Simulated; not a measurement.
# BiEuSe2, PBE +U: a self-consistent calculation at fixed positions

Program: an electronic-structure code (development build), plane waves with its own PAW datasets. The cell is a known structure type with other elements put in, then strained and with its atoms displaced. It was generated, and needn't be a real material.

## Input

Lengths are in Å, energies in eV and positions fractional. Keys for the starting density, mixing and convergence are left out.

```yaml
crystal:
  lattice:
    - [2.070512, 3.686513, -0.01047]
    - [-2.122058, 3.716273, -0.007764]
    - [0.012356, -2.486371, 7.45963]
  atoms:
    - { symbol: Bi, position: [0.997479, 0.02007, 0.011005] }
    - { symbol: Eu, position: [0.492166, 0.513112, 0.506785], spin: 7, spin_axis: [-0.44764, -0.8939, -0.02359] }
    - { symbol: Se, position: [0.725061, 0.760208, 0.219592] }
    - { symbol: Se, position: [0.27044, 0.26143, 0.787749] }
kpoints:
  mp_grid: { grid: [5, 5, 3], shift: [0.0, 0.5, 0.0] }
magnetization:
  noncollinear: true
  spin_orbit: false
scf:
  occupations: { method: fermi_dirac }
hamiltonian:
  pseudopotentials: { kind: paw }
  xc: pbe
  hubbard:
    projectors: all-electron-ortho-atomic
    sites: [{ species: Eu, l: f, u_eff: 4.4 }]
basis:
  ecutwfc: 420
```

## Result

- Free energy: -32104.3096 eV per cell, -8026.0774 eV per atom (its zero depends on the PAW datasets)
- Energy extrapolated to zero smearing: -32104.2700 eV per cell
- Valence electrons: 64
- k-points at the start of the run: 75
- Spin: spinor wavefunctions
- Total spin moment of the cell: about (-3.3, -6.6, -0.2) μB

Electrons near each atom are the smooth valence density's integral over a sphere (radii in Å: Bi 1.40, Eu 1.40, Se 1.40). The spheres may overlap, only waves up to 11 Å⁻¹ are summed, and the values aren't ionic charges. The spin moments are the program's own, under a smooth weight round each atom that overlaps its neighbours', so an atom can show some of a neighbour's spin and they needn't add up to the total.

| Atom | Electrons | Spin moment (x, y, z), μB |
|---|---|---|
| Bi 1 | 12.70 | -0.01, -0.02, 0.00 |
| Eu 2 | 14.81 | -2.95, -5.89, -0.15 |
| Se 3 | 15.05 | 0.00, 0.00, 0.00 |
| Se 4 | 15.03 | 0.01, 0.01, 0.00 |

Eigenvalues of the Hubbard occupation matrices (spin and orbital together):

- Eu 2 4f: 0.00 0.00 0.00 0.00 0.00 0.00 0.00 0.99 0.99 0.99 0.99 1.00 1.00 1.00

Long-wave Fourier components of the smooth valence density, as its integral over the cell times exp(-iG·r), in electrons:

| h k l | d, Å | Re | Im |
|---|---|---|---|
| 0 0 1 | 7.454 | 4.43 | -0.41 |
| 0 0 2 | 3.727 | -1.61 | -1.25 |
| 1 1 -1 | 3.654 | -3.57 | -0.43 |
| 0 1 0 | 3.621 | -2.03 | -0.25 |
| 1 0 0 | 3.577 | -5.34 | -0.47 |
| 1 1 0 | 3.508 | -3.53 | -0.10 |
| 0 1 -1 | 3.488 | -3.27 | 0.10 |
| 1 0 -1 | 3.453 | -3.81 | 0.89 |
| 1 1 -2 | 3.093 | 39.5 | 0.58 |
| 0 1 1 | 3.066 | 39.3 | -4.75 |
| 1 0 1 | 3.037 | 38.5 | -0.54 |
| 1 1 1 | 2.844 | -9.40 | -0.05 |
| 0 1 -2 | 2.839 | -10.6 | 0.25 |
| 1 0 -2 | 2.821 | -7.82 | -0.48 |

This state isn't known to be the ground state.
